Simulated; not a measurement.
# H6Y5Ba2Co4O10, a composed functional: a self-consistent calculation at fixed positions

Program: an electronic-structure code (development build), plane waves with its own PAW datasets. The cell is a stack of two films. It was generated, and needn't be a real material.

## Input

Lengths are in Å, energies in eV and positions fractional. Keys for the starting density, mixing and convergence are left out.

```yaml
crystal:
  lattice:
    - [3.882018, -0.002409, 0.003137]
    - [-0.945021, -3.621689, -0.000134]
    - [0.021067, -0.004535, 26.073907]
  atoms:
    - { symbol: H, position: [0.562153, 0.479733, 0.076153] }
    - { symbol: H, position: [0.874261, 0.138564, 0.186376] }
    - { symbol: H, position: [0.239503, 0.811112, 0.28635] }
    - { symbol: H, position: [0.898493, 0.13938, 0.030515] }
    - { symbol: H, position: [0.222718, 0.789907, 0.132598] }
    - { symbol: H, position: [0.57127, 0.476416, 0.235805] }
    - { symbol: "Y", position: [0.22608, 0.811488, 0.056471] }
    - { symbol: "Y", position: [0.563985, 0.468714, 0.161796] }
    - { symbol: "Y", position: [0.890751, 0.152163, 0.262852] }
    - { symbol: Ba, position: [0.061441, 0.182181, 0.372043] }
    - { symbol: Ba, position: [0.060483, 0.189897, 0.706501] }
    - { symbol: "Y", position: [0.088159, 0.188353, 0.537656] }
    - { symbol: "Y", position: [0.05974, 0.206103, 0.874161] }
    - { symbol: Co, position: [0.588502, 0.675609, 0.460585] }
    - { symbol: Co, position: [0.589349, 0.68776, 0.78683] }
    - { symbol: Co, position: [0.554996, 0.702658, 0.620957] }
    - { symbol: Co, position: [0.580689, 0.673857, 0.948962] }
    - { symbol: O, position: [0.567336, 0.667352, 0.373576] }
    - { symbol: O, position: [0.562505, 0.694117, 0.704636] }
    - { symbol: O, position: [0.604569, 0.198791, 0.478028] }
    - { symbol: O, position: [0.582917, 0.157717, 0.805399] }
    - { symbol: O, position: [0.083197, 0.673243, 0.477182] }
    - { symbol: O, position: [0.106592, 0.705363, 0.806567] }
    - { symbol: O, position: [0.578912, 0.164268, 0.602191] }
    - { symbol: O, position: [0.591684, 0.186733, 0.933433] }
    - { symbol: O, position: [0.077059, 0.684418, 0.603129] }
    - { symbol: O, position: [0.07209, 0.701473, 0.928936] }
kpoints:
  mp_grid: { grid: [5, 5, 1], shift: [0.5, 0.0, 0.0] }
magnetization:
  spin_polarized: false
scf:
  occupations: { method: fermi_dirac, width: 0.0218 }
  lower_state_search: "off"
hamiltonian:
  pseudopotentials: { kind: paw }
  xc: { exchange: { slater: 0.79, b88: 0.21 }, correlation: pbesol }
basis:
  ecutwfc: 420
```

## Result

- Free energy: -56141.2549 eV per cell, -2079.3057 eV per atom (its zero depends on the PAW datasets)
- Energy extrapolated to zero smearing: -56141.2259 eV per cell
- Valence electrons: 209
- k-points at the start of the run: 13
- Spin: not polarised

Electrons near each atom are the smooth valence density's integral over a sphere (radii in Å: H 0.66, Y 1.40, Ba 1.40, Co 1.39, O 0.95). The spheres may overlap, only waves up to 11 Å⁻¹ are summed, and the values aren't ionic charges.

| Atom | Electrons |
|---|---|
| H 1 | 0.63 |
| H 2 | 0.66 |
| H 3 | 0.59 |
| H 4 | 0.59 |
| H 5 | 0.66 |
| H 6 | 0.67 |
| Y 7 | 8.86 |
| Y 8 | 8.97 |
| Y 9 | 8.96 |
| Ba 10 | 7.55 |
| Ba 11 | 7.53 |
| Y 12 | 8.79 |
| Y 13 | 8.82 |
| Co 14 | 17.09 |
| Co 15 | 17.11 |
| Co 16 | 17.23 |
| Co 17 | 17.01 |
| O 18 | 5.56 |
| O 19 | 5.60 |
| O 20 | 5.59 |
| O 21 | 5.55 |
| O 22 | 5.57 |
| O 23 | 5.53 |
| O 24 | 5.58 |
| O 25 | 5.58 |
| O 26 | 5.55 |
| O 27 | 5.58 |

Long-wave Fourier components of the smooth valence density, as its integral over the cell times exp(-iG·r), in electrons:

| h k l | d, Å | Re | Im |
|---|---|---|---|
| 0 0 1 | 26.074 | -15.6 | 37.1 |
| 0 0 2 | 13.037 | 14.8 | 13.1 |
| 0 0 3 | 8.691 | -12.1 | 7.49 |
| 0 0 4 | 6.519 | 1.14 | 12.6 |
| 0 0 5 | 5.215 | 12.9 | 0.48 |
| 0 0 6 | 4.346 | -13.3 | 47.3 |
| 1 0 0 | 3.757 | -36.5 | 21.3 |
| 0 0 7 | 3.725 | -38.0 | -14.1 |
| 1 0 1 | 3.719 | -0.81 | -21.2 |
| 1 0 -1 | 3.718 | 6.84 | 10.0 |
| 0 1 0 | 3.622 | -16.6 | 38.4 |
| 1 0 2 | 3.611 | -12.9 | -1.21 |
| 1 0 -2 | 3.608 | 1.71 | -9.42 |
| 0 1 1 | 3.588 | -20.3 | -3.94 |

This state isn't known to be the ground state.
